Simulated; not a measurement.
# B8Mo2Th2, PBE: a self-consistent calculation at fixed positions

Program: an electronic-structure code (development build), plane waves with its own PAW datasets. The cell matches entry 1511487 of the Crystallography Open Database, at 0.996 times its volume per atom.

## Input

Lengths are in Å, energies in eV and positions fractional. Keys for the starting density, mixing and convergence are left out.

```yaml
crystal:
  lattice:
    - [3.735594, 4.822666, 0.0]
    - [3.735594, -4.822666, 0.0]
    - [0.0, 0.0, -3.766053]
  atoms:
    - { symbol: B, position: [0.379, 0.379, 0.5] }
    - { symbol: B, position: [0.621, 0.621, 0.5] }
    - { symbol: Mo, position: [0.1708, 0.1708, 0.0] }
    - { symbol: Mo, position: [0.8292, 0.8292, 0.0] }
    - { symbol: B, position: [0.093, 0.907, 0.5] }
    - { symbol: B, position: [0.907, 0.093, 0.5] }
    - { symbol: B, position: [0.389, 0.079, 0.5] }
    - { symbol: B, position: [0.611, 0.921, 0.5] }
    - { symbol: B, position: [0.079, 0.389, 0.5] }
    - { symbol: B, position: [0.921, 0.611, 0.5] }
    - { symbol: Th, position: [0.3021, 0.6979, 0.0] }
    - { symbol: Th, position: [0.6979, 0.3021, 0.0] }
kpoints:
  mp_grid: { grid: [3, 3, 5], shift: [0.0, 0.0, 0.0] }
magnetization:
  spin_polarized: false
scf:
  occupations: { method: fermi_dirac }
  lower_state_search: "off"
hamiltonian:
  pseudopotentials: { kind: paw }
  xc: pbe
basis:
  ecutwfc: 420
```

## Result

- Free energy: -37633.3831 eV per cell, -3136.1153 eV per atom (its zero depends on the PAW datasets)
- Energy extrapolated to zero smearing: -37633.3085 eV per cell
- Valence electrons: 76
- k-points at the start of the run: 12
- Spin: not polarised

Electrons near each atom are the smooth valence density's integral over a sphere (radii in Å: B 1.15, Mo 1.40, Th 1.40). The spheres may overlap, only waves up to 11 Å⁻¹ are summed, and the values aren't ionic charges.

| Atom | Electrons |
|---|---|
| B 1 | 3.16 |
| B 2 | 3.16 |
| Mo 3 | 12.99 |
| Mo 4 | 12.99 |
| B 5 | 3.24 |
| B 6 | 3.24 |
| B 7 | 3.12 |
| B 8 | 3.12 |
| B 9 | 3.12 |
| B 10 | 3.12 |
| Th 11 | 8.74 |
| Th 12 | 8.74 |

Long-wave Fourier components of the smooth valence density, as its integral over the cell times exp(-iG·r), in electrons:

| h k l | d, Å | Re | Im |
|---|---|---|---|
| 0 1 0 | 5.907 | 6.74 | 0.00 |
| 1 0 0 | 5.907 | 6.74 | 0.00 |
| 1 -1 0 | 4.823 | 12.8 | 0.00 |
| 0 0 1 | 3.766 | 15.5 | 0.00 |
| 1 1 0 | 3.736 | -2.31 | 0.00 |
| 0 1 1 | 3.175 | 4.39 | 0.00 |
| 0 1 -1 | 3.175 | 4.39 | 0.00 |
| 1 0 1 | 3.175 | 4.39 | 0.00 |
| 1 0 -1 | 3.175 | 4.39 | 0.00 |
| 1 -1 1 | 2.968 | 7.51 | 0.00 |
| 1 -1 -1 | 2.968 | 7.51 | 0.00 |
| 1 -2 0 | 2.953 | 10.3 | 0.00 |
| 2 -1 0 | 2.953 | 10.3 | 0.00 |
| 0 2 0 | 2.953 | -10.8 | 0.00 |

This state isn't known to be the ground state.
